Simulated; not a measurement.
# Bi2P2O8, PBE: a self-consistent calculation at fixed positions

Program: an electronic-structure code (development build), plane waves with its own PAW datasets. The cell matches entry 9008089 of the Crystallography Open Database, at 0.991 times its volume per atom.

## Input

Lengths are in Å, energies in eV and positions fractional. Keys for the starting density, mixing and convergence are left out.

```yaml
crystal:
  lattice:
    - [4.864767, 0.0, 0.0]
    - [0.0, 7.037962, 0.0]
    - [-0.515237, 0.0, 4.666946]
  atoms:
    - { symbol: Bi, position: [0.144, 0.0, 0.175] }
    - { symbol: Bi, position: [0.856, 0.5, 0.825] }
    - { symbol: P, position: [0.31, 0.5, 0.325] }
    - { symbol: P, position: [0.69, 0.0, 0.675] }
    - { symbol: O, position: [0.22, 0.332, 0.125] }
    - { symbol: O, position: [0.78, 0.832, 0.875] }
    - { symbol: O, position: [0.108, 0.668, 0.257] }
    - { symbol: O, position: [0.892, 0.168, 0.743] }
    - { symbol: O, position: [0.607, 0.561, 0.278] }
    - { symbol: O, position: [0.393, 0.061, 0.722] }
    - { symbol: O, position: [0.3, 0.439, 0.64] }
    - { symbol: O, position: [0.7, 0.939, 0.36] }
kpoints:
  mp_grid: { grid: [4, 3, 4], shift: [0.0, 0.0, 0.5] }
magnetization:
  spin_polarized: false
scf:
  occupations: { method: fermi_dirac }
  lower_state_search: "off"
hamiltonian:
  pseudopotentials: { kind: paw }
  xc: pbe
basis:
  ecutwfc: 420
```

## Result

- Free energy: -30845.1254 eV per cell, -2570.4271 eV per atom (its zero depends on the PAW datasets)
- Energy extrapolated to zero smearing: -30845.1254 eV per cell
- Valence electrons: 88
- k-points at the start of the run: 16
- Spin: not polarised

Electrons near each atom are the smooth valence density's integral over a sphere (radii in Å: Bi 1.40, P 1.39, O 0.95). The spheres may overlap, only waves up to 11 Å⁻¹ are summed, and the values aren't ionic charges.

| Atom | Electrons |
|---|---|
| Bi 1 | 12.43 |
| Bi 2 | 12.43 |
| P 3 | 9.71 |
| P 4 | 9.71 |
| O 5 | 5.89 |
| O 6 | 5.89 |
| O 7 | 5.88 |
| O 8 | 5.88 |
| O 9 | 5.83 |
| O 10 | 5.83 |
| O 11 | 5.85 |
| O 12 | 5.85 |

Long-wave Fourier components of the smooth valence density, as its integral over the cell times exp(-iG·r), in electrons:

| h k l | d, Å | Re | Im |
|---|---|---|---|
| 1 0 0 | 4.835 | 9.95 | 0.00 |
| 0 0 1 | 4.667 | 5.52 | 0.00 |
| 1 1 0 | 3.985 | -9.38 | 0.41 |
| 1 -1 0 | 3.985 | 9.38 | 0.41 |
| 0 1 1 | 3.889 | 9.42 | -2.36 |
| 0 1 -1 | 3.889 | -9.42 | 2.36 |
| 1 0 -1 | 3.559 | 26.0 | 0.00 |
| 0 2 0 | 3.519 | 26.2 | -0.03 |
| 1 0 1 | 3.188 | -4.96 | 0.00 |
| 1 1 -1 | 3.176 | -5.06 | 2.04 |
| 1 -1 -1 | 3.176 | 5.06 | 2.04 |
| 1 1 1 | 2.904 | -1.57 | -17.4 |
| 1 -1 1 | 2.904 | 1.57 | -17.4 |
| 1 2 0 | 2.845 | -3.08 | -1.53 |

This state isn't known to be the ground state.
